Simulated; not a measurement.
# CoSmNi2Te2Zn, PBE: a self-consistent calculation at fixed positions

Program: an electronic-structure code (development build), plane waves with its own PAW datasets. The cell is a stack of two films. It was generated, and needn't be a real material.

## Input

Lengths are in Å, energies in eV and positions fractional. Keys for the starting density, mixing and convergence are left out.

```yaml
crystal:
  lattice:
    - [3.656667, 0.038906, 0.040401]
    - [0.038906, 3.498359, -0.025116]
    - [0.140787, -0.087523, 11.945681]
  atoms:
    - { symbol: Co, position: [0.094568, 0.087442, 0.199268] }
    - { symbol: Sm, position: [0.598721, 0.592252, 0.063634] }
    - { symbol: Ni, position: [0.984417, 0.469509, 0.369556] }
    - { symbol: Ni, position: [0.522909, 0.007486, 0.696056] }
    - { symbol: Te, position: [0.512996, 0.472823, 0.552419] }
    - { symbol: Te, position: [0.035778, 0.000223, 0.54234] }
    - { symbol: Zn, position: [0.072214, 0.482896, 0.864342] }
kpoints:
  mp_grid: { grid: [5, 5, 2], shift: [0.0, 0.0, 0.0] }
magnetization:
  spin_polarized: true
scf:
  occupations: { method: fermi_dirac, width: 0.0324 }
hamiltonian:
  pseudopotentials: { kind: paw }
  xc: pbe
basis:
  ecutwfc: 420
```

## Result

- Free energy: -42319.2459 eV per cell, -6045.6066 eV per atom (its zero depends on the PAW datasets)
- Energy extrapolated to zero smearing: -42319.2266 eV per cell
- Valence electrons: 113
- k-points at the start of the run: 26
- Spin: collinear
- Total spin moment of the cell: about 4.5 μB

Electrons near each atom are the smooth valence density's integral over a sphere (radii in Å: Co 1.39, Sm 1.40, Ni 1.38, Te 1.40, Zn 1.40). The spheres may overlap, only waves up to 11 Å⁻¹ are summed, and the values aren't ionic charges. The spin moments are the program's own, from other spheres that don't overlap.

| Atom | Electrons | Spin moment, μB |
|---|---|---|
| Co 1 | 16.17 | -1.71 |
| Sm 2 | 13.79 | 5.70 |
| Ni 3 | 17.36 | -0.18 |
| Ni 4 | 17.70 | 0.02 |
| Te 5 | 14.88 | 0.00 |
| Te 6 | 14.84 | 0.00 |
| Zn 7 | 10.93 | 0.02 |

Long-wave Fourier components of the smooth valence density, as its integral over the cell times exp(-iG·r), in electrons:

| h k l | d, Å | Re | Im |
|---|---|---|---|
| 0 0 1 | 11.942 | -20.3 | -0.23 |
| 0 0 2 | 5.971 | 3.60 | -17.2 |
| 0 0 3 | 3.981 | -5.13 | 3.43 |
| 1 0 0 | 3.655 | 11.2 | -3.75 |
| 1 0 1 | 3.518 | -6.04 | -26.1 |
| 0 1 0 | 3.498 | -5.49 | -7.87 |
| 1 0 -1 | 3.473 | -1.00 | 26.1 |
| 0 1 -1 | 3.370 | -0.66 | -3.15 |
| 0 1 1 | 3.343 | -9.82 | 14.7 |
| 1 0 2 | 3.150 | -1.80 | 37.3 |
| 1 0 -2 | 3.086 | -6.72 | -23.0 |
| 0 1 -2 | 3.038 | -23.3 | 38.8 |
| 0 1 2 | 2.998 | -19.9 | -22.3 |
| 0 0 4 | 2.986 | -8.61 | -4.62 |

This state isn't known to be the ground state. An open f shell has many self-consistent states, and a run often ends in a higher one.
